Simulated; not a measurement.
# Ba2CoS4, PBE: a self-consistent calculation at fixed positions

Program: an electronic-structure code (development build), plane waves with its own PAW datasets. The cell is a crystal's, with a point defect. It was generated, and needn't be a real material.

## Input

Lengths are in Å, energies in eV and positions fractional. Keys for the starting density, mixing and convergence are left out.

```yaml
crystal:
  lattice:
    - [3.183656, 3.086644, -0.015852]
    - [3.307474, -3.209484, -0.086241]
    - [0.141706, -0.096929, -9.048922]
  atoms:
    - { symbol: Ba, position: [0.245374, 0.746698, 0.79134] }
    - { symbol: Ba, position: [0.708081, 0.258844, 0.192816] }
    - { symbol: Co, position: [0.789039, 0.258004, 0.626797] }
    - { symbol: S, position: [0.255748, 0.809852, 0.158292] }
    - { symbol: S, position: [0.771607, 0.3038, 0.832722] }
    - { symbol: S, position: [0.725937, 0.673539, 0.475177] }
    - { symbol: S, position: [0.244042, 0.215634, 0.486569] }
kpoints:
  mp_grid: { grid: [4, 4, 2], shift: [0.0, 0.5, 0.5] }
magnetization:
  spin_polarized: false
scf:
  occupations: { method: fermi_dirac }
  lower_state_search: "off"
hamiltonian:
  pseudopotentials: { kind: paw }
  xc: pbe
basis:
  ecutwfc: 420
```

## Result

- Free energy: -20639.5746 eV per cell, -2948.5107 eV per atom (its zero depends on the PAW datasets)
- Energy extrapolated to zero smearing: -20639.4471 eV per cell
- Valence electrons: 61
- k-points at the start of the run: 16
- Spin: not polarised

Electrons near each atom are the smooth valence density's integral over a sphere (radii in Å: Ba 1.40, Co 1.39, S 1.32). The spheres may overlap, only waves up to 11 Å⁻¹ are summed, and the values aren't ionic charges.

| Atom | Electrons |
|---|---|
| Ba 1 | 7.36 |
| Ba 2 | 7.35 |
| Co 3 | 17.02 |
| S 4 | 5.22 |
| S 5 | 5.77 |
| S 6 | 5.05 |
| S 7 | 5.05 |

Long-wave Fourier components of the smooth valence density, as its integral over the cell times exp(-iG·r), in electrons:

| h k l | d, Å | Re | Im |
|---|---|---|---|
| 0 0 1 | 9.044 | -11.3 | 10.7 |
| 0 1 0 | 4.604 | -2.08 | -15.0 |
| 0 0 2 | 4.522 | -5.74 | -14.0 |
| 1 0 0 | 4.432 | 2.17 | 13.7 |
| 0 1 1 | 4.166 | 8.15 | 7.46 |
| 0 1 -1 | 4.043 | -5.19 | 12.4 |
| 1 0 1 | 3.990 | -8.71 | -4.75 |
| 1 0 -1 | 3.970 | 4.24 | -13.7 |
| 0 1 2 | 3.288 | -13.2 | -1.65 |
| 1 1 0 | 3.243 | 20.5 | -7.97 |
| 1 0 2 | 3.175 | 11.4 | -2.33 |
| 0 1 -2 | 3.168 | 12.4 | 1.38 |
| 1 0 -2 | 3.155 | -11.1 | 1.82 |
| 1 -1 0 | 3.146 | -20.0 | -1.71 |

This state isn't known to be the ground state.
